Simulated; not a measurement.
# MgMn3Cl, a composed functional: a self-consistent calculation at fixed positions

Program: an electronic-structure code (development build), plane waves with its own PAW datasets. The cell is a known structure type with other elements put in, then strained and with its atoms displaced. It was generated, and needn't be a real material.

## Input

Lengths are in Å, energies in eV and positions fractional. Keys for the starting density, mixing and convergence are left out.

```yaml
crystal:
  lattice:
    - [4.283644, -0.063013, -0.034262]
    - [-0.063013, 4.186104, 0.007392]
    - [-0.034262, 0.007392, 4.272591]
  atoms:
    - { symbol: Mg, position: [0.985369, 0.017229, 0.984079] }
    - { symbol: Mn, position: [0.988562, 0.485975, 0.50463], spin: 4.5 }
    - { symbol: Mn, position: [0.520772, 0.995514, 0.481955], spin: -4.5 }
    - { symbol: Mn, position: [0.491794, 0.506884, 0.967156], spin: 4.5 }
    - { symbol: Cl, position: [0.478179, 0.530659, 0.483771] }
kpoints:
  mp_grid: { grid: [3, 3, 3], shift: [0, 0, 0] }
magnetization:
  spin_polarized: true
scf:
  occupations: { method: fermi_dirac }
hamiltonian:
  pseudopotentials: { kind: paw }
  xc:
    exchange: pbe
    correlation: pbe
    exx: { coeff: 0.324, omega: 0.119 }
basis:
  ecutwfc: 420
```

## Result

The hybrid ran on the mesh above. Its free energy and density were then corrected to a 4×4×4 mesh, by adding the change that a PBE run showed between the two meshes.

- Free energy: -14694.5576 eV per cell, -2938.9115 eV per atom (its zero depends on the PAW datasets)
- Valence electrons: 62
- k-points at the start of the run: 14
- Spin: collinear
- Total spin moment of the cell: about 3.5 μB

Electrons near each atom are the smooth valence density's integral over a sphere (radii in Å: Mg 1.40, Mn 1.40, Cl 1.28). The spheres may overlap, only waves up to 11 Å⁻¹ are summed, and the values aren't ionic charges. The spin moments are the program's own, from other spheres that don't overlap.

| Atom | Electrons | Spin moment, μB |
|---|---|---|
| Mg 1 | 9.03 | -0.06 |
| Mn 2 | 14.64 | 3.52 |
| Mn 3 | 14.86 | -3.39 |
| Mn 4 | 14.67 | 3.49 |
| Cl 5 | 7.30 | -0.03 |

Long-wave Fourier components of the smooth valence density, as its integral over the cell times exp(-iG·r), in electrons:

| h k l | d, Å | Re | Im |
|---|---|---|---|
| 1 0 0 | 4.282 | -8.79 | 1.97 |
| 0 0 1 | 4.272 | -9.05 | 1.85 |
| 0 1 0 | 4.185 | -8.71 | -0.20 |
| 1 0 -1 | 3.049 | -0.01 | -1.89 |
| 1 -1 0 | 3.038 | -0.14 | 5.43 |
| 1 0 1 | 3.001 | 0.24 | -1.11 |
| 0 1 1 | 2.994 | 0.31 | -2.96 |
| 0 1 -1 | 2.985 | 0.06 | 2.19 |
| 1 1 0 | 2.949 | 0.25 | -0.84 |
| 1 -1 -1 | 2.492 | 30.9 | -3.35 |
| 1 -1 1 | 2.460 | 30.5 | 2.68 |
| 1 1 -1 | 2.437 | 30.3 | -2.33 |
| 1 1 1 | 2.417 | 30.4 | 3.63 |
| 2 0 0 | 2.141 | 31.4 | 1.46 |

This state isn't known to be the ground state.
